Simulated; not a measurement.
# LiBr3, LC-ωPBE: a self-consistent calculation at fixed positions

Program: an electronic-structure code (development build), plane waves with its own PAW datasets. The cell is a known structure type with other elements put in, at an estimated volume. It was generated, and needn't be a real material.

## Input

Lengths are in Å, energies in eV and positions fractional. Keys for the starting density, mixing and convergence are left out.

```yaml
crystal:
  lattice:
    - [-2.220757, 3.586817, 3.780306]
    - [4.441514, 0.0, 0.0]
    - [2.220757, 3.586817, -3.780306]
  atoms:
    - { symbol: Li, position: [0.5139, 0.5139, 0.4861] }
    - { symbol: Br, position: [0.0221, 0.0221, 0.9779] }
    - { symbol: Br, position: [0.1024, 0.8721, 0.3582] }
    - { symbol: Br, position: [0.6418, 0.8721, 0.8976] }
kpoints:
  mp_grid: { grid: [2, 3, 2], shift: [0, 0, 0] }
magnetization:
  spin_polarized: false
scf:
  occupations: { method: gaussian, width: 0.0639 }
hamiltonian:
  pseudopotentials: { kind: paw }
  xc: lc_wpbe
basis:
  ecutwfc: 420
```

## Result

The hybrid ran on the mesh above. Its free energy and density were then corrected to a 4×5×4 mesh, by adding the change that a PBE run showed between the two meshes.

- Free energy: -8550.8545 eV per cell, -2137.7136 eV per atom (its zero depends on the PAW datasets)
- Valence electrons: 24
- k-points at the start of the run: 6
- Spin: not polarised

Electrons near each atom are the smooth valence density's integral over a sphere (radii in Å: Li 1.40, Br 1.40). The spheres may overlap, only waves up to 11 Å⁻¹ are summed, and the values aren't ionic charges.

| Atom | Electrons |
|---|---|
| Li 1 | 2.17 |
| Br 2 | 7.02 |
| Br 3 | 6.60 |
| Br 4 | 6.60 |

Long-wave Fourier components of the smooth valence density, as its integral over the cell times exp(-iG·r), in electrons:

| h k l | d, Å | Re | Im |
|---|---|---|---|
| 0 0 1 | 5.204 | 3.74 | -0.27 |
| 1 0 0 | 5.204 | 3.74 | 0.27 |
| 0 1 0 | 3.830 | 7.65 | 5.55 |
| 1 -1 -1 | 3.830 | 7.65 | 5.55 |
| 1 0 -1 | 3.780 | 5.17 | 6.78 |
| 0 1 1 | 3.776 | 6.77 | 0.00 |
| 1 -1 0 | 3.776 | 6.77 | 0.00 |
| 1 0 1 | 3.587 | -1.64 | 0.00 |
| 0 1 -1 | 2.672 | 3.65 | -0.36 |
| 1 1 0 | 2.672 | 3.65 | -0.36 |
| 1 -1 -2 | 2.672 | 3.65 | -0.36 |
| 2 -1 -1 | 2.672 | 3.65 | -0.36 |
| 0 1 2 | 2.618 | -2.44 | 3.01 |
| 1 -1 1 | 2.618 | -2.44 | 3.02 |

This state isn't known to be the ground state.
